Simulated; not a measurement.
# Gd2Ir4, r2SCAN: a self-consistent calculation at fixed positions

Program: an electronic-structure code (development build), plane waves with its own PAW datasets. The cell is disordered. It was generated, and needn't be a real material.

## Input

Lengths are in Å, energies in eV and positions fractional. Keys for the starting density, mixing and convergence are left out.

```yaml
crystal:
  lattice:
    - [4.188973, -1.57199, -0.540065]
    - [0.66245, 4.704385, -0.062928]
    - [-0.236371, -0.824009, 5.330156]
  atoms:
    - { symbol: Gd, position: [0.53004, 0.123231, 0.312857] }
    - { symbol: Gd, position: [0.130983, 0.562162, 0.378946] }
    - { symbol: Ir, position: [0.542938, 0.942563, 0.770877] }
    - { symbol: Ir, position: [0.57787, 0.584264, 0.066581] }
    - { symbol: Ir, position: [0.055807, 0.202572, 0.724225] }
    - { symbol: Ir, position: [0.065784, 0.79213, 0.938629] }
kpoints:
  mp_grid: { grid: [4, 4, 4], shift: [0.0, 0.5, 0.5] }
magnetization:
  spin_polarized: false
scf:
  occupations: { method: fermi_dirac }
  lower_state_search: standard
hamiltonian:
  pseudopotentials: { kind: paw }
  xc: r2scan
basis:
  ecutwfc: 500
```

## Result

- Free energy: -66470.2213 eV per cell, -11078.3702 eV per atom (its zero depends on the PAW datasets)
- Energy extrapolated to zero smearing: -66470.0321 eV per cell
- Valence electrons: 104
- k-points at the start of the run: 32
- Spin: not polarised

Electrons near each atom are the smooth valence density's integral over a sphere (radii in Å: Gd 1.40, Ir 1.40). The spheres may overlap, only waves up to 11 Å⁻¹ are summed, and the values aren't ionic charges.

| Atom | Electrons |
|---|---|
| Gd 1 | 16.25 |
| Gd 2 | 16.23 |
| Ir 3 | 16.38 |
| Ir 4 | 16.31 |
| Ir 5 | 16.18 |
| Ir 6 | 16.44 |

Long-wave Fourier components of the smooth valence density, as its integral over the cell times exp(-iG·r), in electrons:

| h k l | d, Å | Re | Im |
|---|---|---|---|
| 0 0 1 | 5.261 | 9.27 | 3.82 |
| 0 1 0 | 4.548 | 5.47 | 7.23 |
| 1 0 0 | 4.354 | -4.10 | -7.48 |
| 0 1 -1 | 3.839 | -1.39 | -1.17 |
| 1 0 -1 | 3.628 | -5.03 | -5.95 |
| 1 -1 0 | 3.600 | -13.6 | 3.46 |
| 0 1 1 | 3.146 | -0.14 | 33.3 |
| 1 0 1 | 3.134 | -3.01 | 18.4 |
| 1 -1 1 | 3.021 | 3.85 | -2.39 |
| 1 -1 -1 | 2.924 | 27.4 | -17.9 |
| 1 1 0 | 2.828 | -8.19 | 6.52 |
| 1 1 -1 | 2.756 | -4.44 | -7.02 |
| 0 0 2 | 2.631 | -10.6 | 14.7 |
| 0 1 -2 | 2.503 | -12.9 | 13.1 |

This state isn't known to be the ground state.
